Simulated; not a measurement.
# Cd2Sn2H2, r2SCAN: a self-consistent calculation at fixed positions

Program: an electronic-structure code (development build), plane waves with its own PAW datasets. The cell is a known structure type with other elements put in, then strained and with its atoms displaced. It was generated, and needn't be a real material.

## Input

Lengths are in Å, energies in eV and positions fractional. Keys for the starting density, mixing and convergence are left out.

```yaml
crystal:
  lattice:
    - [4.485209, -0.055636, 0.155812]
    - [-2.290787, 3.688671, -0.100462]
    - [0.244349, -0.040845, 7.040364]
  atoms:
    - { symbol: Cd, position: [0.674265, 0.321881, 0.268339] }
    - { symbol: Cd, position: [0.267395, 0.633407, 0.780759] }
    - { symbol: Sn, position: [0.72403, 0.324594, 0.725437] }
    - { symbol: Sn, position: [0.291704, 0.628154, 0.21554] }
    - { symbol: H, position: [0.050231, 0.007446, 0.980528] }
    - { symbol: H, position: [0.074989, 0.04131, 0.513424] }
kpoints:
  mp_grid: { grid: [5, 5, 3], shift: [0.0, 0.5, 0.0] }
magnetization:
  spin_polarized: false
scf:
  occupations: { method: fermi_dirac }
  lower_state_search: "off"
hamiltonian:
  pseudopotentials: { kind: paw }
  xc: r2scan
basis:
  ecutwfc: 500
```

## Result

- Free energy: -28636.9749 eV per cell, -4772.8292 eV per atom (its zero depends on the PAW datasets)
- Energy extrapolated to zero smearing: -28636.9300 eV per cell
- Valence electrons: 70
- k-points at the start of the run: 38
- Spin: not polarised

Electrons near each atom are the smooth valence density's integral over a sphere (radii in Å: Cd 1.40, Sn 1.40, H 0.66). The spheres may overlap, only waves up to 11 Å⁻¹ are summed, and the values aren't ionic charges.

| Atom | Electrons |
|---|---|
| Cd 1 | 19.05 |
| Cd 2 | 19.26 |
| Sn 3 | 12.64 |
| Sn 4 | 12.42 |
| H 5 | 0.50 |
| H 6 | 0.49 |

Long-wave Fourier components of the smooth valence density, as its integral over the cell times exp(-iG·r), in electrons:

| h k l | d, Å | Re | Im |
|---|---|---|---|
| 0 0 1 | 7.027 | 2.17 | 0.10 |
| 1 -1 0 | 3.862 | -30.9 | 1.38 |
| 1 0 0 | 3.777 | -11.1 | -2.02 |
| 0 1 0 | 3.660 | -25.9 | -4.19 |
| 0 0 2 | 3.514 | -43.8 | 2.32 |
| 1 -1 1 | 3.482 | -10.2 | 2.53 |
| 1 0 1 | 3.403 | 10.1 | -1.30 |
| 1 -1 -1 | 3.295 | 8.51 | 8.96 |
| 0 1 -1 | 3.260 | 7.42 | 7.15 |
| 1 0 -1 | 3.256 | -9.52 | -13.0 |
| 0 1 1 | 3.232 | -10.9 | 5.13 |
| 1 -1 2 | 2.688 | 25.3 | -2.13 |
| 1 0 2 | 2.643 | 11.9 | -0.80 |
| 0 1 -2 | 2.548 | 21.6 | 4.53 |

This state isn't known to be the ground state.
